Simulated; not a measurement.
# S3, PBE: a self-consistent calculation at fixed positions

Program: an electronic-structure code (development build), plane waves with its own PAW datasets. The cell is a known structure type with other elements put in, at an estimated volume. It was generated, and needn't be a real material.

## Input

Lengths are in Å, energies in eV and positions fractional. Keys for the starting density, mixing and convergence are left out.

```yaml
crystal:
  lattice:
    - [3.850292, 0.0, 0.0]
    - [-1.925146, 3.334453, 0.0]
    - [0.0, 0.0, 5.121044]
  atoms:
    - { symbol: S, position: [0.269, 0.0, 0.3333] }
    - { symbol: S, position: [0.0, 0.269, 0.66663] }
    - { symbol: S, position: [0.731, 0.731, 0.99997] }
kpoints:
  mp_grid: { grid: [5, 5, 4], shift: [0.0, 0.0, 0.0] }
magnetization:
  spin_polarized: false
scf:
  occupations: { method: fermi_dirac }
  lower_state_search: "off"
hamiltonian:
  pseudopotentials: { kind: paw }
  xc: pbe
basis:
  ecutwfc: 420
```

## Result

- Free energy: -2704.4655 eV per cell, -901.4885 eV per atom (its zero depends on the PAW datasets)
- Energy extrapolated to zero smearing: -2704.4632 eV per cell
- Valence electrons: 18
- k-points at the start of the run: 17
- Spin: not polarised

Electrons near each atom are the smooth valence density's integral over a sphere (radii in Å: S 1.32). The spheres may overlap, only waves up to 11 Å⁻¹ are summed, and the values aren't ionic charges.

| Atom | Electrons |
|---|---|
| S 1 | 4.93 |
| S 2 | 4.93 |
| S 3 | 4.93 |

Long-wave Fourier components of the smooth valence density, as its integral over the cell times exp(-iG·r), in electrons:

| h k l | d, Å | Re | Im |
|---|---|---|---|
| 0 1 0 | 3.334 | 2.19 | 0.00 |
| 1 0 0 | 3.334 | 2.19 | 0.00 |
| 1 -1 0 | 3.334 | 2.19 | 0.00 |
| 0 1 1 | 2.794 | 0.64 | 1.10 |
| 0 1 -1 | 2.794 | -3.09 | 5.35 |
| 1 0 1 | 2.794 | -3.09 | 5.35 |
| 1 0 -1 | 2.794 | 0.64 | 1.10 |
| 1 -1 1 | 2.794 | -1.27 | 0.00 |
| 1 -1 -1 | 2.794 | 6.18 | 0.00 |
| 0 1 2 | 2.031 | -1.22 | 2.12 |
| 0 1 -2 | 2.031 | 0.34 | 0.58 |
| 1 0 2 | 2.031 | 0.34 | 0.58 |
| 1 0 -2 | 2.031 | -1.22 | 2.12 |
| 1 -1 2 | 2.031 | 2.44 | 0.00 |

This state isn't known to be the ground state.
